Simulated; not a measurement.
# Se4Dy2Rb2, PBE +U: a self-consistent calculation at fixed positions

Program: an electronic-structure code (development build), plane waves with its own PAW datasets. The cell is a known structure type with other elements put in, at an estimated volume. It was generated, and needn't be a real material.

## Input

Lengths are in Å, energies in eV and positions fractional. Keys for the starting density, mixing and convergence are left out.

```yaml
crystal:
  lattice:
    - [0.0, 7.38154446, 0.0]
    - [-4.26173908, 4.92102592, 8.02492177]
    - [0.0, 4.92102592, 8.02492177]
  atoms:
    - { symbol: Se, position: [0.03522, 0.5, 0.19717] }
    - { symbol: Se, position: [0.53522, 0.0, 0.69717] }
    - { symbol: Se, position: [0.46478, 0.0, 0.30283] }
    - { symbol: Se, position: [0.96478, 0.5, 0.80283] }
    - { symbol: Dy, position: [0.0, 0.0, 0.5], spin: 5.0 }
    - { symbol: Dy, position: [0.5, 0.5, 0.0], spin: -5.0 }
    - { symbol: Rb, position: [0.0, 0.0, 0.0] }
    - { symbol: Rb, position: [0.5, 0.5, 0.5] }
kpoints:
  mp_grid: { grid: [3, 4, 5], shift: [0.0, 0.0, 0.0] }
magnetization:
  spin_polarized: true
scf:
  occupations: { method: cold, width: 0.0443 }
hamiltonian:
  pseudopotentials: { kind: paw }
  xc: pbe
  hubbard:
    projectors: all-electron-ortho-atomic
    sites: [{ species: Dy, l: f, u: 5.44, j: 0.89 }]
basis:
  ecutwfc: 420
```

## Result

- Free energy: -49635.2685 eV per cell, -6204.4086 eV per atom (its zero depends on the PAW datasets)
- Energy extrapolated to zero smearing: -49635.2685 eV per cell
- Valence electrons: 122
- k-points at the start of the run: 31
- Spin: collinear
- Total spin moment of the cell: about 0.0 μB

Electrons near each atom are the smooth valence density's integral over a sphere (radii in Å: Se 1.40, Dy 1.40, Rb 1.40). The spheres may overlap, only waves up to 11 Å⁻¹ are summed, and the values aren't ionic charges. The spin moments are the program's own, from other spheres that don't overlap.

| Atom | Electrons | Spin moment, μB |
|---|---|---|
| Se 1 | 15.08 | 0.00 |
| Se 2 | 15.08 | 0.00 |
| Se 3 | 15.08 | 0.00 |
| Se 4 | 15.08 | 0.00 |
| Dy 5 | 17.58 | 4.96 |
| Dy 6 | 17.58 | -4.96 |
| Rb 7 | 7.44 | 0.00 |
| Rb 8 | 7.44 | 0.00 |

Long-wave Fourier components of the smooth valence density, as its integral over the cell times exp(-iG·r), in electrons:

| h k l | d, Å | Re | Im |
|---|---|---|---|
| 0 1 1 | 8.025 | -40.7 | 0.00 |
| 0 2 2 | 4.013 | 0.20 | 0.00 |
| 1 0 1 | 3.648 | -12.3 | 0.00 |
| 1 2 1 | 3.648 | -12.3 | 0.00 |
| 2 1 1 | 3.648 | -12.3 | 0.00 |
| 1 -1 0 | 3.529 | -9.42 | 0.00 |
| 1 1 0 | 3.529 | -9.42 | 0.00 |
| 2 2 2 | 3.529 | -9.38 | 0.00 |
| 2 0 0 | 3.146 | 75.4 | 0.00 |
| 1 1 2 | 3.146 | 75.4 | 0.00 |
| 1 3 2 | 3.146 | 75.4 | 0.00 |
| 1 0 -1 | 2.929 | 6.18 | 0.00 |
| 1 -2 -1 | 2.929 | 6.18 | 0.00 |
| 2 3 3 | 2.929 | 6.14 | 0.00 |

This state isn't known to be the ground state. An open f shell has many self-consistent states, and a run often ends in a higher one.
